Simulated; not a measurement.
# Dy2As2, PBE: a self-consistent calculation at fixed positions

Program: an electronic-structure code (development build), plane waves with its own PAW datasets. The cell is a known structure type with other elements put in, at an estimated volume. It was generated, and needn't be a real material.

## Input

Lengths are in Å, energies in eV and positions fractional. Keys for the starting density, mixing and convergence are left out.

```yaml
crystal:
  lattice:
    - [2.86985681, 5.73971362, 2.86985681]
    - [2.86985681, 0.0, 2.86985681]
    - [-2.86985681, 0.0, 2.86985681]
  atoms:
    - { symbol: Dy, position: [0.0, 0.5, 0.5], spin: 5.0 }
    - { symbol: Dy, position: [0.5, 0.5, 0.0], spin: -5.0 }
    - { symbol: As, position: [0.0, 0.0, 0.0] }
    - { symbol: As, position: [0.5, 0.0, 0.5] }
kpoints:
  mp_grid: { grid: [3, 5, 5], shift: [0.0, 0.5, 0.0] }
magnetization:
  spin_polarized: true
scf:
  occupations: { method: fermi_dirac, width: 0.0479 }
hamiltonian:
  pseudopotentials: { kind: paw }
  xc: pbe
basis:
  ecutwfc: 420
```

## Result

- Free energy: -30928.5492 eV per cell, -7732.1373 eV per atom (its zero depends on the PAW datasets)
- Energy extrapolated to zero smearing: -30928.4895 eV per cell
- Valence electrons: 70
- k-points at the start of the run: 38 (the crystal's symmetry wasn't imposed)
- Spin: collinear
- Total spin moment of the cell: about 0.0 μB

Electrons near each atom are the smooth valence density's integral over a sphere (radii in Å: Dy 1.40, As 1.40). The spheres may overlap, only waves up to 11 Å⁻¹ are summed, and the values aren't ionic charges. The spin moments are the program's own, from other spheres that don't overlap.

| Atom | Electrons | Spin moment, μB |
|---|---|---|
| Dy 1 | 17.81 | 4.77 |
| Dy 2 | 17.81 | -4.77 |
| As 3 | 14.27 | 0.00 |
| As 4 | 14.27 | 0.00 |

Long-wave Fourier components of the smooth valence density, as its integral over the cell times exp(-iG·r), in electrons:

| h k l | d, Å | Re | Im |
|---|---|---|---|
| 0 1 0 | 3.314 | -5.26 | 0.00 |
| 1 0 1 | 3.314 | -5.27 | 0.00 |
| 1 0 -1 | 3.314 | -5.26 | 0.00 |
| 2 1 0 | 3.314 | -5.26 | 0.00 |
| 1 1 1 | 2.870 | 43.9 | 0.00 |
| 1 1 -1 | 2.870 | 43.9 | 0.00 |
| 2 0 0 | 2.870 | 43.9 | 0.00 |
| 0 0 2 | 2.029 | 31.9 | 0.00 |
| 1 -1 1 | 2.029 | 31.9 | 0.00 |
| 1 -1 -1 | 2.029 | 31.9 | 0.00 |
| 2 2 0 | 2.029 | 31.9 | 0.00 |
| 3 1 1 | 2.029 | 31.9 | 0.00 |
| 3 1 -1 | 2.029 | 31.9 | 0.00 |
| 0 1 -2 | 1.731 | -2.00 | 0.00 |

This state isn't known to be the ground state. An open f shell has many self-consistent states, and a run often ends in a higher one.
